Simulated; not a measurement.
# Nd3Ga, PBE +U: a self-consistent calculation at fixed positions

Program: an electronic-structure code (development build), plane waves with its own PAW datasets. The cell matches entry 1523112 of the Crystallography Open Database, at 0.992 times its volume per atom.

## Input

Lengths are in Å, energies in eV and positions fractional. Keys for the starting density, mixing and convergence are left out.

```yaml
crystal:
  lattice:
    - [5.41503618, 0.0, 0.0]
    - [0.0, 5.41503618, 0.0]
    - [0.0, 0.0, 5.41503618]
  atoms:
    - { symbol: Nd, position: [0.0, 0.5, 0.5] }
    - { symbol: Nd, position: [0.5, 0.0, 0.5] }
    - { symbol: Nd, position: [0.5, 0.5, 0.0] }
    - { symbol: Ga, position: [0.0, 0.0, 0.0] }
kpoints:
  mp_grid: { grid: [4, 4, 4], shift: [0.0, 0.0, 0.0] }
magnetization:
  spin_polarized: true
scf:
  occupations: { method: fermi_dirac }
hamiltonian:
  pseudopotentials: { kind: paw }
  xc: pbe
  hubbard:
    projectors: all-electron-ortho-atomic
    sites: [{ species: Nd, l: f, u_eff: 2.49 }]
basis:
  ecutwfc: 420
```

## Result

- Free energy: -25774.7586 eV per cell, -6443.6896 eV per atom (its zero depends on the PAW datasets)
- Energy extrapolated to zero smearing: -25774.6225 eV per cell
- Valence electrons: 55
- k-points at the start of the run: 36 (the crystal's symmetry wasn't imposed)
- Spin: collinear
- Total spin moment of the cell: about 11.9 μB

Electrons near each atom are the smooth valence density's integral over a sphere (radii in Å: Nd 1.40, Ga 1.40). The spheres may overlap, only waves up to 11 Å⁻¹ are summed, and the values aren't ionic charges. The spin moments are the program's own, from other spheres that don't overlap.

| Atom | Electrons | Spin moment, μB |
|---|---|---|
| Nd 1 | 11.50 | 3.79 |
| Nd 2 | 11.50 | 3.79 |
| Nd 3 | 11.50 | 3.79 |
| Ga 4 | 11.64 | -0.08 |

Long-wave Fourier components of the smooth valence density, as its integral over the cell times exp(-iG·r), in electrons:

| h k l | d, Å | Re | Im |
|---|---|---|---|
| 0 0 1 | 5.415 | 0.79 | 0.00 |
| 0 1 0 | 5.415 | 0.79 | 0.00 |
| 1 0 0 | 5.415 | 0.79 | 0.00 |
| 0 1 1 | 3.829 | 1.86 | 0.00 |
| 0 1 -1 | 3.829 | 1.86 | 0.00 |
| 1 0 1 | 3.829 | 1.86 | 0.00 |
| 1 0 -1 | 3.829 | 1.86 | 0.00 |
| 1 1 0 | 3.829 | 1.86 | 0.00 |
| 1 -1 0 | 3.829 | 1.86 | 0.00 |
| 1 1 1 | 3.126 | 29.9 | 0.00 |
| 1 1 -1 | 3.126 | 29.9 | 0.00 |
| 1 -1 1 | 3.126 | 29.9 | 0.00 |
| 1 -1 -1 | 3.126 | 29.9 | 0.00 |
| 0 0 2 | 2.708 | 25.9 | 0.00 |

This state isn't known to be the ground state. An open f shell has many self-consistent states, and a run often ends in a higher one.
